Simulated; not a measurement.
# GeSrP2O8, PBE: a self-consistent calculation at fixed positions

Program: an electronic-structure code (development build), plane waves with its own PAW datasets. The cell is disordered. It was generated, and needn't be a real material.

## Input

Lengths are in Å, energies in eV and positions fractional. Keys for the starting density, mixing and convergence are left out.

```yaml
crystal:
  lattice:
    - [4.78419, -0.500119, -0.513281]
    - [1.090078, 5.62577, 0.45963]
    - [-0.193996, -0.08693, 5.65158]
  atoms:
    - { symbol: Ge, position: [0.994211, 0.150689, 0.64701] }
    - { symbol: Sr, position: [0.608519, 0.811596, 0.338149] }
    - { symbol: P, position: [0.151046, 0.471006, 0.36484] }
    - { symbol: P, position: [0.533611, 0.476283, 0.756171] }
    - { symbol: O, position: [0.276556, 0.697172, 0.930649] }
    - { symbol: O, position: [0.156744, 0.154059, 0.177575] }
    - { symbol: O, position: [0.023611, 0.598188, 0.68871] }
    - { symbol: O, position: [0.049013, 0.863078, 0.095868] }
    - { symbol: O, position: [0.446988, 0.179261, 0.576802] }
    - { symbol: O, position: [0.511841, 0.977593, 0.858459] }
    - { symbol: O, position: [0.68979, 0.378845, 0.129626] }
    - { symbol: O, position: [0.01811, 0.432958, 0.984023] }
kpoints:
  mp_grid: { grid: [4, 3, 3], shift: [0.5, 0.5, 0.5] }
magnetization:
  spin_polarized: false
scf:
  occupations: { method: fermi_dirac }
  lower_state_search: "off"
hamiltonian:
  pseudopotentials: { kind: paw }
  xc: pbe
basis:
  ecutwfc: 420
```

## Result

- Free energy: -13864.9307 eV per cell, -1155.4109 eV per atom (its zero depends on the PAW datasets)
- Energy extrapolated to zero smearing: -13864.8173 eV per cell
- Valence electrons: 82
- k-points at the start of the run: 18
- Spin: not polarised

Electrons near each atom are the smooth valence density's integral over a sphere (radii in Å: Ge 1.40, Sr 1.40, P 1.39, O 0.95). The spheres may overlap, only waves up to 11 Å⁻¹ are summed, and the values aren't ionic charges.

| Atom | Electrons |
|---|---|
| Ge 1 | 12.36 |
| Sr 2 | 8.02 |
| P 3 | 4.28 |
| P 4 | 4.15 |
| O 5 | 5.37 |
| O 6 | 5.34 |
| O 7 | 5.42 |
| O 8 | 5.33 |
| O 9 | 5.46 |
| O 10 | 5.31 |
| O 11 | 5.35 |
| O 12 | 5.33 |

Long-wave Fourier components of the smooth valence density, as its integral over the cell times exp(-iG·r), in electrons:

| h k l | d, Å | Re | Im |
|---|---|---|---|
| 0 1 0 | 5.717 | 2.21 | -6.23 |
| 0 0 1 | 5.587 | 4.18 | 6.74 |
| 1 0 0 | 4.773 | 10.2 | -6.01 |
| 0 1 1 | 4.144 | -0.11 | 7.96 |
| 1 0 -1 | 3.917 | -0.91 | -7.54 |
| 0 1 -1 | 3.863 | -9.56 | 6.29 |
| 1 1 0 | 3.832 | -2.85 | -7.85 |
| 1 -1 0 | 3.517 | -4.37 | 4.93 |
| 1 0 1 | 3.396 | 4.48 | 0.43 |
| 1 1 -1 | 3.266 | 8.73 | -2.12 |
| 1 -1 -1 | 3.199 | -5.29 | 2.45 |
| 1 1 1 | 3.064 | 2.79 | -0.07 |
| 0 2 0 | 2.859 | -2.95 | -6.06 |
| 1 -1 1 | 2.795 | -13.1 | -12.0 |

This state isn't known to be the ground state.
